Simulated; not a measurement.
# Ti2Se2In2, r2SCAN: a self-consistent calculation at fixed positions

Program: an electronic-structure code (development build), plane waves with its own PAW datasets. The cell is a known structure type with other elements put in, at an estimated volume. It was generated, and needn't be a real material.

## Input

Lengths are in Å, energies in eV and positions fractional. Keys for the starting density, mixing and convergence are left out.

```yaml
crystal:
  lattice:
    - [0.0, 5.213045, 0.0]
    - [3.548458, 0.0, 0.0]
    - [1.774229, 2.606522, -6.35306]
  atoms:
    - { symbol: Ti, position: [0.11847, 0.61847, 0.76306] }
    - { symbol: Ti, position: [0.88153, 0.38153, 0.23694] }
    - { symbol: Se, position: [0.25672, 0.0, 0.0] }
    - { symbol: Se, position: [0.74328, 0.0, 0.0] }
    - { symbol: In, position: [0.29073, 0.29073, 0.41854] }
    - { symbol: In, position: [0.70927, 0.70927, 0.58146] }
kpoints:
  mp_grid: { grid: [4, 5, 3], shift: [0.5, 0.5, 0.5] }
magnetization:
  spin_polarized: false
scf:
  occupations: { method: fermi_dirac }
  lower_state_search: "off"
hamiltonian:
  pseudopotentials: { kind: paw }
  xc: r2scan
basis:
  ecutwfc: 500
```

## Result

- Free energy: -27190.5946 eV per cell, -4531.7658 eV per atom (its zero depends on the PAW datasets)
- Energy extrapolated to zero smearing: -27190.5483 eV per cell
- Valence electrons: 82
- k-points at the start of the run: 30
- Spin: not polarised

Electrons near each atom are the smooth valence density's integral over a sphere (radii in Å: Ti 1.40, Se 1.40, In 1.40). The spheres may overlap, only waves up to 11 Å⁻¹ are summed, and the values aren't ionic charges.

| Atom | Electrons |
|---|---|
| Ti 1 | 10.91 |
| Ti 2 | 10.91 |
| Se 3 | 15.20 |
| Se 4 | 15.20 |
| In 5 | 11.56 |
| In 6 | 11.56 |

Long-wave Fourier components of the smooth valence density, as its integral over the cell times exp(-iG·r), in electrons:

| h k l | d, Å | Re | Im |
|---|---|---|---|
| 0 0 1 | 6.353 | 11.0 | 0.00 |
| 1 0 1 | 4.823 | 7.83 | 0.00 |
| 1 0 0 | 4.823 | 7.83 | 0.00 |
| 0 1 0 | 3.418 | 7.39 | 0.00 |
| 0 1 1 | 3.418 | 7.39 | 0.00 |
| 1 0 2 | 3.287 | 0.82 | 0.00 |
| 1 0 -1 | 3.287 | 0.82 | 0.00 |
| 0 0 2 | 3.176 | 15.8 | 0.00 |
| 1 1 1 | 2.933 | -0.31 | 0.00 |
| 1 -1 0 | 2.933 | -0.32 | 0.00 |
| 0 1 2 | 2.720 | 38.0 | 0.00 |
| 0 1 -1 | 2.720 | 38.0 | 0.00 |
| 1 1 0 | 2.663 | -13.7 | 0.00 |
| 1 1 2 | 2.663 | -13.7 | 0.00 |

This state isn't known to be the ground state.
